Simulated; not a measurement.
# Ti4Si2O8, a composed functional: a self-consistent calculation at fixed positions

Program: an electronic-structure code (development build), plane waves with its own PAW datasets. The cell is a known structure type with other elements put in, at an estimated volume. It was generated, and needn't be a real material.

## Input

Lengths are in Å, energies in eV and positions fractional. Keys for the starting density, mixing and convergence are left out.

```yaml
crystal:
  lattice:
    - [-2.88780143, 0.0, 4.85841382]
    - [2.88780143, 0.0, 4.85841382]
    - [2.88780143, 5.65658558, 0.0]
  atoms:
    - { symbol: Ti, position: [0.4816, 0.4816, 0.25] }
    - { symbol: Ti, position: [0.7684, 0.7684, 0.25] }
    - { symbol: Ti, position: [0.5184, 0.5184, 0.75] }
    - { symbol: Ti, position: [0.2316, 0.2316, 0.75] }
    - { symbol: Si, position: [0.125, 0.125, 0.25] }
    - { symbol: Si, position: [0.875, 0.875, 0.75] }
    - { symbol: O, position: [0.3229, 0.1401, 0.0976] }
    - { symbol: O, position: [0.1401, 0.3229, 0.4024] }
    - { symbol: O, position: [0.2623, 0.7747, 0.4024] }
    - { symbol: O, position: [0.7747, 0.2623, 0.0976] }
    - { symbol: O, position: [0.6771, 0.8599, 0.9024] }
    - { symbol: O, position: [0.8599, 0.6771, 0.5976] }
    - { symbol: O, position: [0.7377, 0.2253, 0.5976] }
    - { symbol: O, position: [0.2253, 0.7377, 0.9024] }
kpoints:
  mp_grid: { grid: [4, 4, 3], shift: [0.5, 0.5, 0.5] }
magnetization:
  spin_polarized: false
scf:
  occupations: { method: fermi_dirac }
  lower_state_search: "off"
hamiltonian:
  pseudopotentials: { kind: paw }
  xc: { exchange: { pbe: 0.77, rpbe: 0.23 }, correlation: vwn5 }
basis:
  ecutwfc: 420
```

## Result

- Free energy: -16016.7414 eV per cell, -1144.0530 eV per atom (its zero depends on the PAW datasets)
- Energy extrapolated to zero smearing: -16016.5511 eV per cell
- Valence electrons: 104
- k-points at the start of the run: 16
- Spin: not polarised

Electrons near each atom are the smooth valence density's integral over a sphere (radii in Å: Ti 1.40, Si 1.40, O 0.95). The spheres may overlap, only waves up to 11 Å⁻¹ are summed, and the values aren't ionic charges.

| Atom | Electrons |
|---|---|
| Ti 1 | 11.16 |
| Ti 2 | 11.16 |
| Ti 3 | 11.16 |
| Ti 4 | 11.16 |
| Si 5 | 6.75 |
| Si 6 | 6.75 |
| O 7 | 5.89 |
| O 8 | 5.89 |
| O 9 | 5.89 |
| O 10 | 5.89 |
| O 11 | 5.89 |
| O 12 | 5.89 |
| O 13 | 5.89 |
| O 14 | 5.89 |

Long-wave Fourier components of the smooth valence density, as its integral over the cell times exp(-iG·r), in electrons:

| h k l | d, Å | Re | Im |
|---|---|---|---|
| 0 1 0 | 4.546 | -10.7 | 0.00 |
| 0 1 1 | 4.546 | 10.7 | 0.00 |
| 1 0 0 | 4.546 | -10.7 | 0.00 |
| 1 0 -1 | 4.546 | -10.7 | 0.00 |
| 1 1 1 | 3.686 | -0.95 | 0.00 |
| 1 1 -1 | 3.686 | 0.95 | 0.00 |
| 0 1 2 | 3.003 | -3.25 | 0.00 |
| 0 1 -1 | 3.003 | 3.25 | 0.00 |
| 1 0 1 | 3.003 | -3.25 | 0.00 |
| 1 0 -2 | 3.003 | -3.25 | 0.00 |
| 0 0 2 | 2.828 | -18.3 | 0.00 |
| 1 2 0 | 2.741 | -22.4 | 0.00 |
| 1 2 1 | 2.741 | -22.4 | 0.00 |
| 2 1 0 | 2.741 | -22.4 | 0.00 |

This state isn't known to be the ground state.
